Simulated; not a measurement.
# Ru2AlB2, r2SCAN: a self-consistent calculation at fixed positions

Program: an electronic-structure code (development build), plane waves with its own PAW datasets. The cell is a known structure type with other elements put in, then strained and with its atoms displaced. It was generated, and needn't be a real material.

## Input

Lengths are in Å, energies in eV and positions fractional. Keys for the starting density, mixing and convergence are left out.

```yaml
crystal:
  lattice:
    - [2.911781, -0.013071, 0.015397]
    - [1.480494, -5.578574, 0.019866]
    - [-0.015052, 0.006319, -2.868082]
  atoms:
    - { symbol: Ru, position: [0.16085, 0.708978, 0.950526] }
    - { symbol: Ru, position: [0.824074, 0.294101, 0.040389] }
    - { symbol: Al, position: [0.485708, 0.995644, 0.486832] }
    - { symbol: B, position: [0.694302, 0.585052, 0.459981] }
    - { symbol: B, position: [0.23942, 0.40523, 0.578322] }
kpoints:
  mp_grid: { grid: [6, 3, 6], shift: [0.0, 0.0, 0.0] }
magnetization:
  spin_polarized: false
scf:
  occupations: { method: fermi_dirac }
  lower_state_search: "off"
hamiltonian:
  pseudopotentials: { kind: paw }
  xc: r2scan
basis:
  ecutwfc: 500
```

## Result

- Free energy: -12635.2720 eV per cell, -2527.0544 eV per atom (its zero depends on the PAW datasets)
- Energy extrapolated to zero smearing: -12635.2338 eV per cell
- Valence electrons: 41
- k-points at the start of the run: 56
- Spin: not polarised

Electrons near each atom are the smooth valence density's integral over a sphere (radii in Å: Ru 1.40, Al 1.40, B 1.15). The spheres may overlap, only waves up to 11 Å⁻¹ are summed, and the values aren't ionic charges.

| Atom | Electrons |
|---|---|
| Ru 1 | 16.12 |
| Ru 2 | 16.17 |
| Al 3 | 2.81 |
| B 4 | 3.81 |
| B 5 | 3.85 |

Long-wave Fourier components of the smooth valence density, as its integral over the cell times exp(-iG·r), in electrons:

| h k l | d, Å | Re | Im |
|---|---|---|---|
| 0 1 0 | 5.572 | -9.33 | 0.00 |
| 0 0 1 | 2.868 | 15.1 | 0.80 |
| 1 1 0 | 2.823 | 11.6 | 0.16 |
| 1 0 0 | 2.811 | 8.22 | 0.30 |
| 0 2 0 | 2.786 | -14.1 | 0.40 |
| 0 1 -1 | 2.554 | 1.36 | 0.18 |
| 0 1 1 | 2.546 | -6.77 | -0.39 |
| 1 2 0 | 2.301 | -11.1 | 0.06 |
| 1 -1 0 | 2.282 | -12.7 | -0.57 |
| 1 1 -1 | 2.023 | 11.0 | 0.41 |
| 1 0 -1 | 2.017 | 2.19 | -0.05 |
| 0 2 -1 | 2.003 | -11.0 | 0.53 |
| 1 1 1 | 2.001 | 5.49 | 0.36 |
| 1 0 1 | 1.998 | 8.63 | 0.66 |

This state isn't known to be the ground state.
